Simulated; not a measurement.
# C2Cl6B6Si2, r2SCAN: a self-consistent calculation at fixed positions

Program: an electronic-structure code (development build), plane waves with its own PAW datasets. The cell is a known structure type with other elements put in, at an estimated volume. It was generated, and needn't be a real material.

## Input

Lengths are in Å, energies in eV and positions fractional. Keys for the starting density, mixing and convergence are left out.

```yaml
crystal:
  lattice:
    - [5.596606, 4.509872, 0.0]
    - [5.596606, -4.509872, 0.0]
    - [0.28406, 0.0, -5.979179]
  atoms:
    - { symbol: C, position: [0.3542, 0.3542, 0.2408] }
    - { symbol: C, position: [0.6458, 0.6458, 0.7592] }
    - { symbol: Cl, position: [0.3005, 0.9488, 0.19383] }
    - { symbol: Cl, position: [0.0512, 0.6995, 0.80617] }
    - { symbol: Cl, position: [0.6995, 0.0512, 0.80617] }
    - { symbol: Cl, position: [0.9488, 0.3005, 0.19383] }
    - { symbol: B, position: [0.37036, 0.37036, 0.0265] }
    - { symbol: B, position: [0.62964, 0.62964, 0.9735] }
    - { symbol: Cl, position: [0.17275, 0.17275, 0.6389] }
    - { symbol: Cl, position: [0.82725, 0.82725, 0.3611] }
    - { symbol: Si, position: [0.19175, 0.19175, 0.31805] }
    - { symbol: Si, position: [0.80825, 0.80825, 0.68195] }
    - { symbol: B, position: [0.52016, 0.29056, 0.3157] }
    - { symbol: B, position: [0.70944, 0.47984, 0.6843] }
    - { symbol: B, position: [0.47984, 0.70944, 0.6843] }
    - { symbol: B, position: [0.29056, 0.52016, 0.3157] }
kpoints:
  mp_grid: { grid: [3, 3, 3], shift: [0.0, 0.0, 0.5] }
magnetization:
  spin_polarized: false
scf:
  occupations: { method: gaussian, width: 0.0332 }
  lower_state_search: "off"
hamiltonian:
  pseudopotentials: { kind: paw }
  xc: r2scan
basis:
  ecutwfc: 500
```

## Result

- Free energy: -9199.7398 eV per cell, -574.9837 eV per atom (its zero depends on the PAW datasets)
- Energy extrapolated to zero smearing: -9199.7356 eV per cell
- Valence electrons: 76
- k-points at the start of the run: 10
- Spin: not polarised

Electrons near each atom are the smooth valence density's integral over a sphere (radii in Å: C 1.06, Cl 1.28, B 1.15, Si 1.40). The spheres may overlap, only waves up to 11 Å⁻¹ are summed, and the values aren't ionic charges.

| Atom | Electrons |
|---|---|
| C 1 | 5.51 |
| C 2 | 5.51 |
| Cl 3 | 6.39 |
| Cl 4 | 6.39 |
| Cl 5 | 6.39 |
| Cl 6 | 6.39 |
| B 7 | 3.25 |
| B 8 | 3.25 |
| Cl 9 | 6.39 |
| Cl 10 | 6.39 |
| Si 11 | 5.22 |
| Si 12 | 5.22 |
| B 13 | 3.24 |
| B 14 | 3.24 |
| B 15 | 3.24 |
| B 16 | 3.24 |

Long-wave Fourier components of the smooth valence density, as its integral over the cell times exp(-iG·r), in electrons:

| h k l | d, Å | Re | Im |
|---|---|---|---|
| 0 1 0 | 7.020 | 1.48 | 0.00 |
| 1 0 0 | 7.020 | 1.48 | 0.00 |
| 0 0 1 | 5.979 | -0.64 | 0.00 |
| 1 1 0 | 5.590 | -8.54 | 0.00 |
| 0 1 1 | 4.620 | -13.8 | 0.00 |
| 1 0 1 | 4.620 | -13.8 | 0.00 |
| 1 -1 0 | 4.510 | 13.3 | 0.00 |
| 0 1 -1 | 4.486 | 8.69 | 0.00 |
| 1 0 -1 | 4.486 | 8.69 | 0.00 |
| 1 1 1 | 4.184 | 1.43 | 0.00 |
| 1 1 -1 | 3.990 | 4.36 | 0.00 |
| 1 -1 1 | 3.600 | -6.48 | 0.00 |
| 1 -1 -1 | 3.600 | -6.48 | 0.00 |
| 0 2 0 | 3.510 | -8.42 | 0.00 |

This state isn't known to be the ground state.
